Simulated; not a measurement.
# Sc4Al4O4C4In, r2SCAN: a self-consistent calculation at fixed positions

Program: an electronic-structure code (development build), plane waves with its own PAW datasets. The cell is a crystal's, with a point defect. It was generated, and needn't be a real material.

## Input

Lengths are in Å, energies in eV and positions fractional. Keys for the starting density, mixing and convergence are left out.

```yaml
crystal:
  lattice:
    - [5.182879, 2.986638, -0.020295]
    - [-1.720452, 2.97421, 0.085952]
    - [1.564035, 1.206729, 10.832706]
  atoms:
    - { symbol: Sc, position: [0.985384, 0.989989, 0.001205] }
    - { symbol: Sc, position: [0.511731, 0.473592, 0.997082] }
    - { symbol: Sc, position: [0.97305, 0.456769, 0.501777] }
    - { symbol: Sc, position: [0.504551, 0.937371, 0.508481] }
    - { symbol: Al, position: [0.251255, 0.963305, 0.212922] }
    - { symbol: Al, position: [0.773998, 0.489218, 0.217604] }
    - { symbol: Al, position: [0.223342, 0.514895, 0.786123] }
    - { symbol: Al, position: [0.74755, 0.027643, 0.785185] }
    - { symbol: O, position: [0.310141, 0.476978, 0.595277] }
    - { symbol: O, position: [0.810206, 0.979513, 0.591774] }
    - { symbol: O, position: [0.201041, 0.936382, 0.406088] }
    - { symbol: O, position: [0.685436, 0.461636, 0.408196] }
    - { symbol: C, position: [0.35791, 0.01133, 0.867224] }
    - { symbol: C, position: [0.899124, 0.512548, 0.833608] }
    - { symbol: C, position: [0.120901, 0.517834, 0.13869] }
    - { symbol: C, position: [0.62571, 0.005413, 0.14944] }
    - { symbol: In, position: [0.362432, 0.46633, 0.318488] }
kpoints:
  mp_grid: { grid: [3, 5, 2], shift: [0.0, 0.5, 0.0] }
magnetization:
  spin_polarized: false
scf:
  occupations: { method: fermi_dirac }
  lower_state_search: "off"
hamiltonian:
  pseudopotentials: { kind: paw }
  xc: r2scan
total_charge: -2
basis:
  ecutwfc: 500
```

## Result

- Free energy: -19601.7494 eV per cell, -1153.0441 eV per atom (its zero depends on the PAW datasets)
- Energy extrapolated to zero smearing: -19601.6278 eV per cell
- Valence electrons: 111
- k-points at the start of the run: 16
- Spin: not polarised

Electrons near each atom are the smooth valence density's integral over a sphere (radii in Å: Sc 1.40, Al 1.40, O 0.95, C 1.06, In 1.40). The spheres may overlap, only waves up to 11 Å⁻¹ are summed, and the values aren't ionic charges.

| Atom | Electrons |
|---|---|
| Sc 1 | 9.67 |
| Sc 2 | 9.62 |
| Sc 3 | 9.92 |
| Sc 4 | 9.92 |
| Al 5 | 3.16 |
| Al 6 | 2.64 |
| Al 7 | 2.63 |
| Al 8 | 2.45 |
| O 9 | 5.74 |
| O 10 | 5.78 |
| O 11 | 5.85 |
| O 12 | 5.79 |
| C 13 | 3.73 |
| C 14 | 3.91 |
| C 15 | 3.84 |
| C 16 | 3.77 |
| In 17 | 12.38 |

Long-wave Fourier components of the smooth valence density, as its integral over the cell times exp(-iG·r), in electrons:

| h k l | d, Å | Re | Im |
|---|---|---|---|
| 0 0 1 | 10.829 | -12.9 | -10.2 |
| 1 0 0 | 5.890 | -6.53 | -5.85 |
| 1 0 1 | 5.601 | -3.56 | 9.23 |
| 0 0 2 | 5.415 | 27.2 | 6.90 |
| 1 0 -1 | 4.832 | 10.4 | -4.44 |
| 1 0 2 | 4.386 | 9.39 | 2.21 |
| 1 0 -2 | 3.679 | -3.42 | 10.8 |
| 0 0 3 | 3.610 | -0.89 | 3.58 |
| 0 1 0 | 3.433 | -8.85 | -0.74 |
| 1 0 3 | 3.349 | -3.70 | -10.8 |
| 0 1 1 | 3.320 | 3.35 | 5.80 |
| 0 1 -1 | 3.227 | 5.09 | -7.94 |
| 1 -1 0 | 2.979 | 3.51 | 4.93 |
| 2 0 1 | 2.977 | 4.01 | -3.25 |

This state isn't known to be the ground state.
